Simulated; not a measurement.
# CH4, r2SCAN: a self-consistent calculation at fixed positions

Program: an electronic-structure code (development build), plane waves with its own PAW datasets. The system is an isolated atom, molecule or cluster in a periodic box.

## Input

Lengths are in Å, energies in eV and positions fractional. Keys for the starting density, mixing and convergence are left out.

```yaml
crystal:
  lattice:
    - [10.39699, 0.0, 0.0]
    - [0.0, 10.396918, 0.0]
    - [0.0, 0.0, 10.329997]
  atoms:
    - { symbol: C, position: [0.486468589, 0.482257269, 0.486068783] }
    - { symbol: H, position: [0.436522247, 0.509542095, 0.569404689] }
    - { symbol: H, position: [0.511145967, 0.572176247, 0.436467081] }
    - { symbol: H, position: [0.427820788, 0.436222167, 0.430595311] }
    - { symbol: H, position: [0.572179212, 0.427823753, 0.500557307] }
kpoints:
  mp_grid: { grid: [1, 1, 1], shift: [0.0, 0.0, 0.0] }
magnetization:
  spin_polarized: false
scf:
  occupations: { method: fermi_dirac }
  lower_state_search: "off"
hamiltonian:
  pseudopotentials: { kind: paw }
  xc: r2scan
basis:
  ecutwfc: 500
```

## Result

- Free energy: -316.2904 eV per cell, -63.2581 eV per atom (its zero depends on the PAW datasets)
- Energy extrapolated to zero smearing: -316.2904 eV per cell
- Valence electrons: 8
- k-points at the start of the run: 1
- Spin: not polarised

Electrons near each atom are the smooth valence density's integral over a sphere (radii in Å: C 1.06, H 0.66). The spheres may overlap, only waves up to 11 Å⁻¹ are summed, and the values aren't ionic charges.

| Atom | Electrons |
|---|---|
| C 1 | 4.82 |
| H 2 | 0.93 |
| H 3 | 0.87 |
| H 4 | 1.06 |
| H 5 | 0.90 |

Long-wave Fourier components of the smooth valence density, as its integral over the cell times exp(-iG·r), in electrons:

| h k l | d, Å | Re | Im |
|---|---|---|---|
| 1 0 0 | 10.397 | -7.42 | -0.62 |
| 0 1 0 | 10.397 | -7.40 | -0.74 |
| 0 0 1 | 10.330 | -7.42 | -0.70 |
| 1 1 0 | 7.352 | 6.84 | 1.26 |
| 1 -1 0 | 7.352 | 6.90 | -0.04 |
| 1 0 1 | 7.328 | 6.86 | 1.20 |
| 1 0 -1 | 7.328 | 6.91 | -0.12 |
| 0 1 1 | 7.328 | 6.82 | 1.33 |
| 0 1 -1 | 7.328 | 6.92 | 0.10 |
| 1 1 1 | 5.990 | -6.31 | -1.66 |
| 1 1 -1 | 5.990 | -6.42 | -0.65 |
| 1 -1 1 | 5.990 | -6.42 | -0.56 |
| 1 -1 -1 | 5.990 | -6.38 | 0.75 |
| 2 0 0 | 5.199 | 5.90 | 1.06 |

This state isn't known to be the ground state.
